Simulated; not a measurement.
# Si2Sn3, a composed functional: a self-consistent calculation at fixed positions

Program: an electronic-structure code (development build), plane waves with its own PAW datasets. The cell is a crystal's, with a point defect. It was generated, and needn't be a real material.

## Input

Lengths are in Å, energies in eV and positions fractional. Keys for the starting density, mixing and convergence are left out.

```yaml
crystal:
  lattice:
    - [-0.011727, 3.908156, 0.038577]
    - [3.913686, -0.011727, -0.009088]
    - [1.966355, 1.882946, -6.667363]
  atoms:
    - { symbol: Si, position: [0.431213, 0.480544, 0.146909] }
    - { symbol: Si, position: [0.186135, 0.627683, 0.651701] }
    - { symbol: Sn, position: [0.0281, 0.021757, 0.013465] }
    - { symbol: Sn, position: [0.809742, 0.248604, 0.472193] }
    - { symbol: Sn, position: [0.516219, 0.767832, 0.359764] }
kpoints:
  mp_grid: { grid: [5, 5, 3], shift: [0.5, 0.0, 0.5] }
magnetization:
  spin_polarized: false
scf:
  occupations: { method: fermi_dirac }
  lower_state_search: "off"
hamiltonian:
  pseudopotentials: { kind: paw }
  xc:
    exchange: { pbe: { weight: 1.0, kappa: 0.53, mu: 0.1768 } }
    correlation: { pbe: { weight: 1.0, beta: 0.0333 } }
basis:
  ecutwfc: 420
```

## Result

- Free energy: -19251.3543 eV per cell, -3850.2709 eV per atom (its zero depends on the PAW datasets)
- Energy extrapolated to zero smearing: -19251.3258 eV per cell
- Valence electrons: 50
- k-points at the start of the run: 38
- Spin: not polarised

Electrons near each atom are the smooth valence density's integral over a sphere (radii in Å: Si 1.40, Sn 1.40). The spheres may overlap, only waves up to 11 Å⁻¹ are summed, and the values aren't ionic charges.

| Atom | Electrons |
|---|---|
| Si 1 | 3.59 |
| Si 2 | 3.58 |
| Sn 3 | 12.28 |
| Sn 4 | 12.61 |
| Sn 5 | 13.31 |

Long-wave Fourier components of the smooth valence density, as its integral over the cell times exp(-iG·r), in electrons:

| h k l | d, Å | Re | Im |
|---|---|---|---|
| 0 0 1 | 6.681 | -7.58 | -12.6 |
| 1 0 0 | 3.770 | 2.47 | 5.86 |
| 0 1 1 | 3.760 | 12.8 | -0.04 |
| 0 1 0 | 3.751 | 7.64 | -0.25 |
| 1 0 1 | 3.731 | 13.5 | -2.76 |
| 0 0 2 | 3.341 | 14.5 | 7.59 |
| 1 0 -1 | 2.966 | 7.07 | -15.1 |
| 0 1 2 | 2.947 | 3.51 | -9.12 |
| 0 1 -1 | 2.933 | 3.07 | 2.32 |
| 1 0 2 | 2.909 | 7.22 | -1.81 |
| 1 -1 0 | 2.773 | 0.49 | 10.8 |
| 1 1 1 | 2.757 | -5.20 | 3.97 |
| 1 -1 -1 | 2.577 | 8.30 | -7.09 |
| 1 1 0 | 2.558 | 12.5 | -10.7 |

This state isn't known to be the ground state.
